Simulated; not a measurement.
# Bi2Ag6Al2, r2SCAN: a self-consistent calculation at fixed positions

Program: an electronic-structure code (development build), plane waves with its own PAW datasets. The cell is a known structure type with other elements put in, at an estimated volume. It was generated, and needn't be a real material.

## Input

Lengths are in Å, energies in eV and positions fractional. Keys for the starting density, mixing and convergence are left out.

```yaml
crystal:
  lattice:
    - [3.086892, 5.346648, 0.0]
    - [-3.086892, 5.346648, 0.0]
    - [0.0, -3.564432, 5.127477]
  atoms:
    - { symbol: Bi, position: [0.0, 0.0, 0.0] }
    - { symbol: Bi, position: [0.5, 0.5, 0.5] }
    - { symbol: Ag, position: [0.4907, 0.4354, 0.8743] }
    - { symbol: Ag, position: [0.9482, 0.4907, 0.8743] }
    - { symbol: Ag, position: [0.4354, 0.9482, 0.8743] }
    - { symbol: Ag, position: [0.4482, 0.9354, 0.3743] }
    - { symbol: Ag, position: [0.9354, 0.9907, 0.3743] }
    - { symbol: Ag, position: [0.9907, 0.4482, 0.3743] }
    - { symbol: Al, position: [0.2222, 0.2222, 0.6666] }
    - { symbol: Al, position: [0.7222, 0.7222, 0.1666] }
kpoints:
  mp_grid: { grid: [4, 4, 4], shift: [0.0, 0.0, 0.0] }
magnetization:
  spin_polarized: false
scf:
  occupations: { method: fermi_dirac }
  lower_state_search: "off"
hamiltonian:
  pseudopotentials: { kind: paw }
  xc: r2scan
basis:
  ecutwfc: 500
```

## Result

- Free energy: -71513.9764 eV per cell, -7151.3976 eV per atom (its zero depends on the PAW datasets)
- Energy extrapolated to zero smearing: -71513.9157 eV per cell
- Valence electrons: 150
- k-points at the start of the run: 13
- Spin: not polarised

Electrons near each atom are the smooth valence density's integral over a sphere (radii in Å: Bi 1.40, Ag 1.40, Al 1.40). The spheres may overlap, only waves up to 11 Å⁻¹ are summed, and the values aren't ionic charges.

| Atom | Electrons |
|---|---|
| Bi 1 | 13.07 |
| Bi 2 | 13.07 |
| Ag 3 | 18.55 |
| Ag 4 | 18.55 |
| Ag 5 | 18.55 |
| Ag 6 | 18.55 |
| Ag 7 | 18.55 |
| Ag 8 | 18.55 |
| Al 9 | 4.02 |
| Al 10 | 4.02 |

Long-wave Fourier components of the smooth valence density, as its integral over the cell times exp(-iG·r), in electrons:

| h k l | d, Å | Re | Im |
|---|---|---|---|
| 0 1 -1 | 4.390 | -5.22 | 19.3 |
| 1 0 -1 | 4.390 | -5.22 | 19.3 |
| 1 1 0 | 4.390 | -5.22 | -19.3 |
| 0 1 1 | 3.122 | 2.26 | -19.5 |
| 1 0 1 | 3.122 | 2.26 | -19.5 |
| 1 1 -2 | 3.122 | 2.26 | 19.5 |
| 1 -1 0 | 3.087 | -8.76 | 0.00 |
| 1 2 -1 | 3.087 | -8.76 | 0.00 |
| 2 1 -1 | 3.087 | -8.76 | 0.00 |
| 1 -1 1 | 2.645 | 11.1 | -11.0 |
| 1 -1 -1 | 2.645 | -11.1 | -11.0 |
| 1 2 0 | 2.645 | 11.1 | -11.0 |
| 1 2 -2 | 2.645 | -11.1 | -11.0 |
| 2 1 0 | 2.645 | -11.1 | 11.0 |

This state isn't known to be the ground state.
